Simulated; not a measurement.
# O6Si2In2, PBEsol: a self-consistent calculation at fixed positions

Program: an electronic-structure code (development build), plane waves with its own PAW datasets. The cell is a known structure type with other elements put in, at an estimated volume. It was generated, and needn't be a real material.

## Input

Lengths are in Å, energies in eV and positions fractional. Keys for the starting density, mixing and convergence are left out.

```yaml
crystal:
  lattice:
    - [1.62661, 2.817367, 0.0]
    - [-1.62661, 2.817367, 0.0]
    - [0.0, 0.0, 11.832482]
  atoms:
    - { symbol: O, position: [0.3333, 0.3334, 0.0861] }
    - { symbol: O, position: [0.6666, 0.6667, 0.5861] }
    - { symbol: O, position: [0.3333, 0.3334, 0.4139] }
    - { symbol: O, position: [0.6667, 0.6667, 0.9139] }
    - { symbol: O, position: [0.0, 0.0, 0.25] }
    - { symbol: O, position: [0.0, 0.0, 0.75] }
    - { symbol: Si, position: [0.3333, 0.3334, 0.25] }
    - { symbol: Si, position: [0.6666, 0.6667, 0.75] }
    - { symbol: In, position: [0.0, 0.0, 0.0] }
    - { symbol: In, position: [0.0, 0.0, 0.5] }
kpoints:
  mp_grid: { grid: [6, 6, 2], shift: [0.0, 0.0, 0.5] }
magnetization:
  spin_polarized: false
scf:
  occupations: { method: fermi_dirac, width: 0.0729 }
  lower_state_search: "off"
hamiltonian:
  pseudopotentials: { kind: paw }
  xc: pbesol
basis:
  ecutwfc: 420
```

## Result

- Free energy: -15659.3587 eV per cell, -1565.9359 eV per atom (its zero depends on the PAW datasets)
- Energy extrapolated to zero smearing: -15659.3388 eV per cell
- Valence electrons: 70
- k-points at the start of the run: 36
- Spin: not polarised

Electrons near each atom are the smooth valence density's integral over a sphere (radii in Å: O 0.95, Si 1.40, In 1.40). The spheres may overlap, only waves up to 11 Å⁻¹ are summed, and the values aren't ionic charges.

| Atom | Electrons |
|---|---|
| O 1 | 5.75 |
| O 2 | 5.76 |
| O 3 | 5.76 |
| O 4 | 5.75 |
| O 5 | 5.77 |
| O 6 | 5.77 |
| Si 7 | 4.42 |
| Si 8 | 4.42 |
| In 9 | 11.85 |
| In 10 | 11.85 |

Long-wave Fourier components of the smooth valence density, as its integral over the cell times exp(-iG·r), in electrons:

| h k l | d, Å | Re | Im |
|---|---|---|---|
| 0 0 2 | 5.916 | 15.7 | 0.00 |
| 0 0 4 | 2.958 | 15.5 | 0.00 |
| 0 1 0 | 2.817 | 13.4 | 0.00 |
| 1 0 0 | 2.817 | 13.4 | 0.00 |
| 1 1 0 | 2.817 | 13.4 | 0.00 |
| 0 1 1 | 2.741 | -8.71 | 0.00 |
| 0 1 -1 | 2.741 | 8.71 | 0.00 |
| 1 0 1 | 2.741 | -8.70 | 0.00 |
| 1 0 -1 | 2.741 | 8.71 | 0.00 |
| 1 1 1 | 2.741 | 8.71 | 0.00 |
| 1 1 -1 | 2.741 | -8.71 | 0.00 |
| 0 1 2 | 2.544 | 1.83 | 0.00 |
| 0 1 -2 | 2.544 | 1.83 | 0.00 |
| 1 0 2 | 2.544 | 1.83 | 0.00 |

This state isn't known to be the ground state.
